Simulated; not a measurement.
# OsBa2, PBEsol: a self-consistent calculation at fixed positions

Program: an electronic-structure code (development build), plane waves with its own PAW datasets. The cell is a known structure type with other elements put in, at an estimated volume. It was generated, and needn't be a real material.

## Input

Lengths are in Å, energies in eV and positions fractional. Keys for the starting density, mixing and convergence are left out.

```yaml
crystal:
  lattice:
    - [0.0, 4.15764327, 0.0]
    - [4.15764327, 0.0, 0.0]
    - [2.07882214, 2.07882214, -7.39655665]
  atoms:
    - { symbol: Os, position: [0.0, 0.0, 0.0] }
    - { symbol: Ba, position: [0.37, 0.37, 0.26] }
    - { symbol: Ba, position: [0.63, 0.63, 0.74] }
kpoints:
  mp_grid: { grid: [5, 5, 3], shift: [0.5, 0.5, 0.0] }
magnetization:
  spin_polarized: false
scf:
  occupations: { method: fermi_dirac }
  lower_state_search: "off"
hamiltonian:
  pseudopotentials: { kind: paw }
  xc: pbesol
basis:
  ecutwfc: 420
```

## Result

- Free energy: -22973.2888 eV per cell, -7657.7629 eV per atom (its zero depends on the PAW datasets)
- Energy extrapolated to zero smearing: -22973.2219 eV per cell
- Valence electrons: 36
- k-points at the start of the run: 24
- Spin: not polarised

Electrons near each atom are the smooth valence density's integral over a sphere (radii in Å: Os 1.40, Ba 1.40). The spheres may overlap, only waves up to 11 Å⁻¹ are summed, and the values aren't ionic charges.

| Atom | Electrons |
|---|---|
| Os 1 | 14.40 |
| Ba 2 | 7.36 |
| Ba 3 | 7.36 |

Long-wave Fourier components of the smooth valence density, as its integral over the cell times exp(-iG·r), in electrons:

| h k l | d, Å | Re | Im |
|---|---|---|---|
| 0 0 1 | 7.397 | 13.7 | 0.00 |
| 0 1 0 | 4.003 | 4.49 | 0.00 |
| 0 1 1 | 4.003 | 4.49 | 0.00 |
| 1 0 0 | 4.003 | 4.49 | 0.00 |
| 1 0 1 | 4.003 | 4.49 | 0.00 |
| 0 0 2 | 3.698 | 1.43 | 0.00 |
| 0 1 2 | 3.179 | 15.4 | 0.00 |
| 1 0 2 | 3.179 | 15.4 | 0.00 |
| 0 1 -1 | 3.179 | 15.4 | 0.00 |
| 1 0 -1 | 3.179 | 15.4 | 0.00 |
| 1 -1 0 | 2.940 | 15.5 | 0.00 |
| 1 1 1 | 2.940 | 15.5 | 0.00 |
| 1 -1 1 | 2.732 | 7.66 | 0.00 |
| 1 -1 -1 | 2.732 | 7.66 | 0.00 |

This state isn't known to be the ground state.
